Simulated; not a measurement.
# K2HgO2, PBE0: a self-consistent calculation at fixed positions

Program: an electronic-structure code (development build), plane waves with its own PAW datasets. The cell is strained, with displaced atoms. It was generated, and needn't be a real material.

## Input

Lengths are in Å, energies in eV and positions fractional. Keys for the starting density, mixing and convergence are left out.

```yaml
crystal:
  lattice:
    - [0.040894, 3.894282, 0.048862]
    - [3.896992, 0.040894, -0.050836]
    - [2.05876, 1.881258, -6.980597]
  atoms:
    - { symbol: K, position: [0.356189, 0.338764, 0.333891] }
    - { symbol: K, position: [0.606096, 0.683019, 0.659044] }
    - { symbol: Hg, position: [0.051015, 0.049153, 0.001129] }
    - { symbol: O, position: [0.070093, 0.119465, 0.724907] }
    - { symbol: O, position: [0.859831, 0.920438, 0.290527] }
kpoints:
  mp_grid: { grid: [3, 3, 2], shift: [0, 0, 0] }
magnetization:
  spin_polarized: false
scf:
  occupations: { method: fermi_dirac, width: 0.015 }
hamiltonian:
  pseudopotentials: { kind: paw }
  xc: pbe0
basis:
  ecutwfc: 420
```

## Result

The hybrid ran on the mesh above. Its free energy and density were then corrected to a 5×5×3 mesh, by adding the change that a PBE run showed between the two meshes.

- Free energy: -18025.9291 eV per cell, -3605.1858 eV per atom (its zero depends on the PAW datasets)
- Valence electrons: 50
- k-points at the start of the run: 10
- Spin: not polarised

Electrons near each atom are the smooth valence density's integral over a sphere (radii in Å: K 1.40, Hg 1.40, O 0.95). The spheres may overlap, only waves up to 11 Å⁻¹ are summed, and the values aren't ionic charges.

| Atom | Electrons |
|---|---|
| K 1 | 7.89 |
| K 2 | 7.88 |
| Hg 3 | 18.78 |
| O 4 | 5.60 |
| O 5 | 5.60 |

Long-wave Fourier components of the smooth valence density, as the integral over the cell of the density times exp(-iG·r), in electrons:

| h k l | d, Å | Re | Im |
|---|---|---|---|
| 0 0 1 | 6.976 | 7.42 | -0.19 |
| 0 1 1 | 3.778 | 11.9 | -5.00 |
| 1 0 0 | 3.774 | 13.4 | -3.84 |
| 0 1 0 | 3.727 | 16.5 | -5.06 |
| 1 0 1 | 3.725 | 15.4 | -4.30 |
| 0 0 2 | 3.488 | -0.65 | 0.49 |
| 0 1 2 | 3.026 | 13.4 | -2.27 |
| 1 0 -1 | 3.023 | 15.0 | -4.77 |
| 1 0 2 | 2.949 | 12.3 | -3.60 |
| 0 1 -1 | 2.948 | 15.0 | -4.05 |
| 1 1 1 | 2.784 | 26.0 | -5.95 |
| 1 -1 0 | 2.724 | 27.9 | 4.33 |
| 1 1 2 | 2.586 | -2.79 | -7.08 |
| 1 1 0 | 2.585 | 8.40 | -6.28 |

This state isn't known to be the ground state.
